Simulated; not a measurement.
# Tb3Mn3SiGa2, PBE: a self-consistent calculation at fixed positions

Program: an electronic-structure code (development build), plane waves with its own PAW datasets. The cell is strained, with displaced atoms. It was generated, and needn't be a real material.

## Input

Lengths are in Å, energies in eV and positions fractional. Keys for the starting density, mixing and convergence are left out.

```yaml
crystal:
  lattice:
    - [7.065692, -0.008857, 0.155599]
    - [-3.540516, 6.473475, -0.041572]
    - [0.09514, 0.025578, 4.28931]
  atoms:
    - { symbol: Tb, position: [0.567173, 0.994981, 0.493562] }
    - { symbol: Tb, position: [0.440301, 0.440519, 0.49959] }
    - { symbol: Tb, position: [0.995359, 0.555522, 0.494153] }
    - { symbol: Mn, position: [0.241321, 0.996253, 0.997676] }
    - { symbol: Mn, position: [0.751085, 0.757671, 0.017479] }
    - { symbol: Mn, position: [0.006198, 0.252402, 0.004399] }
    - { symbol: Si, position: [0.997702, 0.01077, 0.505745] }
    - { symbol: Ga, position: [0.336189, 0.674913, 0.020524] }
    - { symbol: Ga, position: [0.666029, 0.336977, 0.979959] }
kpoints:
  mp_grid: { grid: [3, 3, 4], shift: [0.0, 0.5, 0.5] }
magnetization:
  spin_polarized: false
scf:
  occupations: { method: fermi_dirac }
  lower_state_search: "off"
hamiltonian:
  pseudopotentials: { kind: paw }
  xc: pbe
basis:
  ecutwfc: 420
```

## Result

- Free energy: -49712.7695 eV per cell, -5523.6411 eV per atom (its zero depends on the PAW datasets)
- Energy extrapolated to zero smearing: -49711.4176 eV per cell
- Valence electrons: 132
- k-points at the start of the run: 18
- Spin: not polarised

Electrons near each atom are the smooth valence density's integral over a sphere (radii in Å: Tb 1.40, Mn 1.40, Si 1.40, Ga 1.40). The spheres may overlap, only waves up to 11 Å⁻¹ are summed, and the values aren't ionic charges.

| Atom | Electrons |
|---|---|
| Tb 1 | 16.85 |
| Tb 2 | 16.85 |
| Tb 3 | 16.86 |
| Mn 4 | 14.08 |
| Mn 5 | 14.11 |
| Mn 6 | 14.11 |
| Si 7 | 3.07 |
| Ga 8 | 12.12 |
| Ga 9 | 12.09 |

Long-wave Fourier components of the smooth valence density, as its integral over the cell times exp(-iG·r), in electrons:

| h k l | d, Å | Re | Im |
|---|---|---|---|
| 0 1 0 | 6.469 | -8.86 | 0.67 |
| 1 -1 0 | 6.205 | -8.18 | 1.63 |
| 1 0 0 | 6.190 | -8.49 | 0.82 |
| 0 0 1 | 4.286 | 12.8 | -2.64 |
| 1 -2 0 | 3.685 | -2.97 | -1.51 |
| 1 1 0 | 3.676 | -4.74 | -5.19 |
| 1 0 1 | 3.599 | 11.0 | -1.60 |
| 0 1 1 | 3.592 | 15.3 | 0.62 |
| 1 -1 1 | 3.583 | 14.1 | -1.13 |
| 0 1 -1 | 3.554 | 8.60 | 0.50 |
| 2 -1 0 | 3.530 | -5.48 | 2.46 |
| 1 -1 -1 | 3.473 | 8.38 | -0.65 |
| 1 0 -1 | 3.453 | 11.9 | -1.19 |
| 0 2 0 | 3.234 | 11.2 | 3.69 |

This state isn't known to be the ground state.
